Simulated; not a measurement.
# CeCuGa3, PBE with spin-orbit coupling: a self-consistent calculation at fixed positions

Program: an electronic-structure code (development build), plane waves with its own PAW datasets. The cell is strained, with displaced atoms. It was generated, and needn't be a real material.

## Input

Lengths are in Å, energies in eV and positions fractional. Keys for the starting density, mixing and convergence are left out.

```yaml
crystal:
  lattice:
    - [0.046011, 4.216579, 0.012937]
    - [4.269066, 0.046011, 0.087402]
    - [2.050184, 2.115405, -5.510921]
  atoms:
    - { symbol: Ce, position: [0.079138, 0.081342, 0.790723], spin: 1, spin_axis: [0.32809, 0.33853, -0.88191] }
    - { symbol: Cu, position: [0.495703, 0.51818, 0.918313], spin: 1, spin_axis: [0.32809, 0.33853, -0.88191] }
    - { symbol: Ga, position: [0.873145, 0.467026, 0.243343] }
    - { symbol: Ga, position: [0.396406, 0.95611, 0.1993] }
    - { symbol: Ga, position: [0.769227, 0.79691, 0.472195] }
kpoints:
  mp_grid: { grid: [5, 5, 3], shift: [0.5, 0.0, 0.0] }
magnetization:
  noncollinear: true
  spin_orbit: true
scf:
  occupations: { method: fermi_dirac }
hamiltonian:
  pseudopotentials: { kind: paw_fr }
  xc: pbe
basis:
  ecutwfc: 420
```

## Result

- Free energy: -24557.7571 eV per cell, -4911.5514 eV per atom (its zero depends on the PAW datasets)
- Energy extrapolated to zero smearing: -24557.6431 eV per cell
- Valence electrons: 70
- k-points at the start of the run: 75
- Spin: spinor wavefunctions
- Total spin moment of the cell: about (0.1, 0.0, -0.6) μB

Electrons near each atom are the smooth valence density's integral over a sphere (radii in Å: Ce 1.40, Cu 1.40, Ga 1.40). The spheres may overlap, only waves up to 11 Å⁻¹ are summed, and the values aren't ionic charges. The spin moments are the program's own, under a smooth weight round each atom that overlaps its neighbours', so an atom can show some of a neighbour's spin and they needn't add up to the total.

| Atom | Electrons | Spin moment (x, y, z), μB |
|---|---|---|
| Ce 1 | 9.32 | 0.08, 0.00, -0.54 |
| Cu 2 | 18.56 | 0.00, 0.00, 0.00 |
| Ga 3 | 12.12 | 0.00, 0.00, 0.00 |
| Ga 4 | 12.10 | 0.00, 0.00, 0.00 |
| Ga 5 | 12.27 | 0.00, 0.00, 0.00 |

Long-wave Fourier components of the smooth valence density, as its integral over the cell times exp(-iG·r), in electrons:

| h k l | d, Å | Re | Im |
|---|---|---|---|
| 0 0 1 | 5.558 | 10.2 | -7.29 |
| 0 1 0 | 4.037 | -7.36 | 9.27 |
| 1 0 0 | 3.949 | -10.1 | 7.87 |
| 1 0 1 | 3.935 | -9.61 | -14.9 |
| 0 1 1 | 3.931 | -8.30 | -10.3 |
| 1 1 1 | 3.031 | 9.97 | 12.8 |
| 1 -1 0 | 2.967 | 11.7 | -4.71 |
| 0 1 -1 | 2.854 | -14.7 | -3.50 |
| 1 0 -1 | 2.790 | -19.0 | -7.55 |
| 0 0 2 | 2.779 | -3.54 | 11.1 |
| 1 0 2 | 2.776 | -14.1 | 1.28 |
| 0 1 2 | 2.744 | -7.99 | -3.48 |
| 1 1 0 | 2.698 | -1.81 | -14.9 |
| 1 -1 1 | 2.644 | -6.64 | 22.2 |

This state isn't known to be the ground state. An open f shell has many self-consistent states, and a run often ends in a higher one.
